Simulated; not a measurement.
# Mo, a composed functional: a self-consistent calculation at fixed positions

Program: an electronic-structure code (development build), plane waves with its own PAW datasets. The cell matches entry 4001308 of the Crystallography Open Database, at 1.023 times its volume per atom.

## Input

Lengths are in Å, energies in eV and positions fractional. Keys for the starting density, mixing and convergence are left out.

```yaml
crystal:
  lattice:
    - [-1.58525445, 1.58525445, 1.58525445]
    - [1.58525445, -1.58525445, 1.58525445]
    - [1.58525445, 1.58525445, -1.58525445]
  atoms:
    - { symbol: Mo, position: [0.0, 0.0, 0.0] }
kpoints:
  mp_grid: { grid: [8, 8, 8], shift: [0.0, 0.0, 0.0] }
magnetization:
  spin_polarized: false
scf:
  occupations: { method: fermi_dirac }
  lower_state_search: "off"
hamiltonian:
  pseudopotentials: { kind: paw }
  xc: { exchange: { slater: 0.78, rpbe: 0.22 }, correlation: lda }
basis:
  ecutwfc: 420
```

## Result

- Free energy: -4879.4673 eV per cell, -4879.4673 eV per atom (its zero depends on the PAW datasets)
- Energy extrapolated to zero smearing: -4879.4534 eV per cell
- Valence electrons: 14
- k-points at the start of the run: 29
- Spin: not polarised

Electrons near each atom are the smooth valence density's integral over a sphere (radii in Å: Mo 1.40). The spheres may overlap, only waves up to 11 Å⁻¹ are summed, and the values aren't ionic charges.

| Atom | Electrons |
|---|---|
| Mo 1 | 12.82 |

Long-wave Fourier components of the smooth valence density, as its integral over the cell times exp(-iG·r), in electrons:

| h k l | d, Å | Re | Im |
|---|---|---|---|
| 0 0 1 | 2.242 | 5.24 | 0.00 |
| 0 1 0 | 2.242 | 5.24 | 0.00 |
| 0 1 -1 | 2.242 | 5.24 | 0.00 |
| 1 0 0 | 2.242 | 5.24 | 0.00 |
| 1 0 -1 | 2.242 | 5.24 | 0.00 |
| 1 -1 0 | 2.242 | 5.24 | 0.00 |
| 1 1 -1 | 1.585 | 2.55 | 0.00 |
| 1 -1 1 | 1.585 | 2.55 | 0.00 |
| 1 -1 -1 | 1.585 | 2.55 | 0.00 |
| 0 1 1 | 1.294 | 1.33 | 0.00 |
| 0 1 -2 | 1.294 | 1.33 | 0.00 |
| 0 2 -1 | 1.294 | 1.33 | 0.00 |
| 1 0 1 | 1.294 | 1.33 | 0.00 |
| 1 0 -2 | 1.294 | 1.33 | 0.00 |

This state isn't known to be the ground state.
